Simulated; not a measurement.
# V2Na2O6B2, PBE: a self-consistent calculation at fixed positions

Program: an electronic-structure code (development build), plane waves with its own PAW datasets. The cell is a known structure type with other elements put in, then strained and with its atoms displaced. It was generated, and needn't be a real material.

## Input

Lengths are in Å, energies in eV and positions fractional. Keys for the starting density, mixing and convergence are left out.

```yaml
crystal:
  lattice:
    - [4.871884, 0.024073, 0.12352]
    - [2.414811, -4.31444, 0.10844]
    - [0.770596, 0.062279, -5.174133]
  atoms:
    - { symbol: V, position: [0.001308, 0.99633, 0.005925] }
    - { symbol: V, position: [0.996592, 0.005119, 0.497806] }
    - { symbol: Na, position: [0.332667, 0.325249, 0.761537] }
    - { symbol: Na, position: [0.661826, 0.690871, 0.261731] }
    - { symbol: O, position: [0.819366, 0.819256, 0.810698] }
    - { symbol: O, position: [0.368407, 0.827802, 0.718346] }
    - { symbol: O, position: [0.188922, 0.172579, 0.19563] }
    - { symbol: O, position: [0.624906, 0.182407, 0.285245] }
    - { symbol: O, position: [0.816805, 0.361919, 0.758989] }
    - { symbol: O, position: [0.178114, 0.650343, 0.233884] }
    - { symbol: B, position: [0.680256, 0.658263, 0.747337] }
    - { symbol: B, position: [0.321142, 0.337045, 0.252899] }
kpoints:
  mp_grid: { grid: [4, 4, 4], shift: [0.0, 0.5, 0.5] }
magnetization:
  spin_polarized: false
scf:
  occupations: { method: fermi_dirac }
  lower_state_search: "off"
hamiltonian:
  pseudopotentials: { kind: paw }
  xc: pbe
basis:
  ecutwfc: 420
```

## Result

- Free energy: -12519.6721 eV per cell, -1043.3060 eV per atom (its zero depends on the PAW datasets)
- Energy extrapolated to zero smearing: -12519.4531 eV per cell
- Valence electrons: 86
- k-points at the start of the run: 32
- Spin: not polarised

Electrons near each atom are the smooth valence density's integral over a sphere (radii in Å: V 1.40, Na 1.40, O 0.95, B 1.15). The spheres may overlap, only waves up to 11 Å⁻¹ are summed, and the values aren't ionic charges.

| Atom | Electrons |
|---|---|
| V 1 | 13.34 |
| V 2 | 12.81 |
| Na 3 | 8.47 |
| Na 4 | 8.49 |
| O 5 | 5.99 |
| O 6 | 5.95 |
| O 7 | 6.02 |
| O 8 | 5.99 |
| O 9 | 6.02 |
| O 10 | 5.97 |
| B 11 | 6.07 |
| B 12 | 5.96 |

Long-wave Fourier components of the smooth valence density, as its integral over the cell times exp(-iG·r), in electrons:

| h k l | d, Å | Re | Im |
|---|---|---|---|
| 0 0 1 | 5.191 | 2.33 | -0.58 |
| 0 1 0 | 4.325 | 15.2 | 0.42 |
| 1 0 0 | 4.234 | 12.4 | -0.19 |
| 1 1 0 | 4.210 | 11.3 | 0.17 |
| 1 0 1 | 3.488 | 2.26 | -1.34 |
| 1 1 1 | 3.434 | -0.88 | 1.00 |
| 0 1 -1 | 3.360 | -1.19 | 1.50 |
| 0 1 1 | 3.287 | 1.48 | -1.33 |
| 1 1 -1 | 3.127 | -3.68 | 1.53 |
| 1 0 -1 | 3.107 | 3.43 | -1.15 |
| 0 0 2 | 2.595 | -20.9 | 1.52 |
| 1 -1 0 | 2.484 | 20.9 | -0.29 |
| 1 2 0 | 2.470 | 20.3 | -1.03 |
| 2 1 0 | 2.418 | 20.9 | 0.02 |

This state isn't known to be the ground state.
